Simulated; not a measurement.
# Cd8Sb8KAu4O8, PBE: a self-consistent calculation at fixed positions

Program: an electronic-structure code (development build), plane waves with its own PAW datasets. The cell is a stack of two films. It was generated, and needn't be a real material.

## Input

Lengths are in Å, energies in eV and positions fractional. Keys for the starting density, mixing and convergence are left out.

```yaml
crystal:
  lattice:
    - [6.896233, 0.138688, -0.047148]
    - [-0.017583, 8.077094, 0.002717]
    - [-0.081594, 0.002348, 11.922693]
  atoms:
    - { symbol: Cd, position: [0.621767, 0.601079, 0.252378] }
    - { symbol: Cd, position: [0.21874, 0.356961, 0.589028] }
    - { symbol: Cd, position: [0.125467, 0.863995, 0.425145] }
    - { symbol: Cd, position: [0.712742, 0.096894, 0.087347] }
    - { symbol: Cd, position: [0.719835, 0.356058, 0.423794] }
    - { symbol: Cd, position: [0.130963, 0.592522, 0.086381] }
    - { symbol: Cd, position: [0.210315, 0.09902, 0.252711] }
    - { symbol: Cd, position: [0.628138, 0.861838, 0.589529] }
    - { symbol: Sb, position: [0.303883, 0.552761, 0.411943] }
    - { symbol: Sb, position: [0.529476, 0.403412, 0.07317] }
    - { symbol: Sb, position: [0.809326, 0.906307, 0.264381] }
    - { symbol: Sb, position: [0.036662, 0.05454, 0.608518] }
    - { symbol: Sb, position: [0.031732, 0.40952, 0.264889] }
    - { symbol: Sb, position: [0.805252, 0.551742, 0.604889] }
    - { symbol: Sb, position: [0.536008, 0.049687, 0.409528] }
    - { symbol: Sb, position: [0.304314, 0.907916, 0.071343] }
    - { symbol: K, position: [0.862572, 0.124823, 0.844368] }
    - { symbol: Au, position: [0.018582, 0.677837, 0.753098] }
    - { symbol: Au, position: [0.335558, 0.326157, 0.802374] }
    - { symbol: Au, position: [0.714994, 0.579934, 0.926784] }
    - { symbol: Au, position: [0.391262, 0.926185, 0.88202] }
    - { symbol: O, position: [0.166999, 0.511135, 0.851688] }
    - { symbol: O, position: [0.512731, 0.396919, 0.931176] }
    - { symbol: O, position: [0.566822, 0.747559, 0.830394] }
    - { symbol: O, position: [0.218102, 0.866144, 0.752524] }
    - { symbol: O, position: [0.940268, 0.745029, 0.917967] }
    - { symbol: O, position: [0.250334, 0.148259, 0.933523] }
    - { symbol: O, position: [0.786121, 0.50971, 0.759531] }
    - { symbol: O, position: [0.482334, 0.104971, 0.748772] }
kpoints:
  mp_grid: { grid: [3, 3, 2], shift: [0.5, 0.0, 0.0] }
magnetization:
  spin_polarized: false
scf:
  occupations: { method: fermi_dirac }
  lower_state_search: "off"
hamiltonian:
  pseudopotentials: { kind: paw }
  xc: pbe
basis:
  ecutwfc: 420
```

## Result

- Free energy: -176560.5939 eV per cell, -6088.2963 eV per atom (its zero depends on the PAW datasets)
- Energy extrapolated to zero smearing: -176560.3865 eV per cell
- Valence electrons: 413
- k-points at the start of the run: 10
- Spin: not polarised

Electrons near each atom are the smooth valence density's integral over a sphere (radii in Å: Cd 1.40, Sb 1.40, K 1.40, Au 1.40, O 0.95). The spheres may overlap, only waves up to 11 Å⁻¹ are summed, and the values aren't ionic charges.

| Atom | Electrons |
|---|---|
| Cd 1 | 18.76 |
| Cd 2 | 18.77 |
| Cd 3 | 18.79 |
| Cd 4 | 18.74 |
| Cd 5 | 18.76 |
| Cd 6 | 18.66 |
| Cd 7 | 18.78 |
| Cd 8 | 18.65 |
| Sb 9 | 13.15 |
| Sb 10 | 13.91 |
| Sb 11 | 13.16 |
| Sb 12 | 12.99 |
| Sb 13 | 13.15 |
| Sb 14 | 13.47 |
| Sb 15 | 13.15 |
| Sb 16 | 13.21 |
| K 17 | 7.85 |
| Au 18 | 18.09 |
| Au 19 | 18.05 |
| Au 20 | 18.11 |
| Au 21 | 18.25 |
| O 22 | 5.57 |
| O 23 | 5.94 |
| O 24 | 5.57 |
| O 25 | 5.54 |
| O 26 | 5.51 |
| O 27 | 5.49 |
| O 28 | 5.71 |
| O 29 | 5.46 |

Long-wave Fourier components of the smooth valence density, as its integral over the cell times exp(-iG·r), in electrons:

| h k l | d, Å | Re | Im |
|---|---|---|---|
| 0 0 1 | 11.922 | 5.24 | 4.14 |
| 0 1 0 | 8.076 | -13.1 | 14.6 |
| 1 0 0 | 6.896 | -9.38 | -12.3 |
| 0 1 1 | 6.689 | -18.6 | -2.86 |
| 0 1 -1 | 6.684 | 3.63 | 15.4 |
| 1 0 -1 | 6.005 | -34.3 | -6.80 |
| 0 0 2 | 5.961 | -7.71 | 20.7 |
| 1 0 1 | 5.934 | -11.7 | -2.62 |
| 1 1 0 | 5.291 | -25.9 | -0.75 |
| 1 -1 0 | 5.198 | 4.11 | -36.4 |
| 1 1 -1 | 4.854 | 11.9 | 44.4 |
| 1 1 1 | 4.819 | -4.39 | -32.4 |
| 0 1 2 | 4.798 | -3.40 | -6.35 |
| 0 1 -2 | 4.794 | 7.16 | 1.00 |

This state isn't known to be the ground state.
